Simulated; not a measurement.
# PIn, r2SCAN: a self-consistent calculation at fixed positions

Program: an electronic-structure code (development build), plane waves with its own PAW datasets. The system is an isolated atom, molecule or cluster in a periodic box.

## Input

Lengths are in Å, energies in eV and positions fractional. Keys for the starting density, mixing and convergence are left out.

```yaml
crystal:
  lattice:
    - [12.953841, 0.0, 0.0]
    - [0.0, 10.525604, 0.0]
    - [0.0, 0.0, 9.101008]
  atoms:
    - { symbol: P, position: [0.098053, 0.580666, 0.21155] }
    - { symbol: In, position: [0.932678, 0.389525, 0.137101] }
kpoints:
  mp_grid: { grid: [1, 1, 1], shift: [0.0, 0.0, 0.0] }
magnetization:
  spin_polarized: false
scf:
  occupations: { method: fermi_dirac, width: 0.0384 }
  lower_state_search: "off"
hamiltonian:
  pseudopotentials: { kind: paw }
  xc: r2scan
basis:
  ecutwfc: 500
```

## Result

- Free energy: -6365.7305 eV per cell, -3182.8653 eV per atom (its zero depends on the PAW datasets)
- Energy extrapolated to zero smearing: -6365.6714 eV per cell
- Valence electrons: 18
- k-points at the start of the run: 1
- Spin: not polarised

Electrons near each atom are the smooth valence density's integral over a sphere (radii in Å: P 1.39, In 1.40). The spheres may overlap, only waves up to 11 Å⁻¹ are summed, and the values aren't ionic charges.

| Atom | Electrons |
|---|---|
| P 1 | 3.84 |
| In 2 | 11.21 |

Long-wave Fourier components of the smooth valence density, as its integral over the cell times exp(-iG·r), in electrons:

| h k l | d, Å | Re | Im |
|---|---|---|---|
| 1 0 0 | 12.954 | 15.2 | 2.21 |
| 0 1 0 | 10.526 | -13.4 | -5.41 |
| 0 0 1 | 9.101 | 8.87 | -13.5 |
| 1 1 0 | 8.169 | -6.96 | -6.41 |
| 1 -1 0 | 8.169 | -15.8 | 3.63 |
| 1 0 1 | 7.447 | 8.82 | -8.89 |
| 1 0 -1 | 7.447 | 6.54 | 13.9 |
| 0 1 1 | 6.884 | -10.0 | 5.90 |
| 0 1 -1 | 6.884 | -3.03 | -14.4 |
| 2 0 0 | 6.477 | 8.68 | 4.50 |
| 1 1 1 | 6.079 | -7.46 | -0.30 |
| 1 1 -1 | 6.079 | 0.51 | -10.9 |
| 1 -1 1 | 6.079 | -5.21 | 13.9 |
| 1 -1 -1 | 6.079 | -10.5 | -9.86 |

This state isn't known to be the ground state.
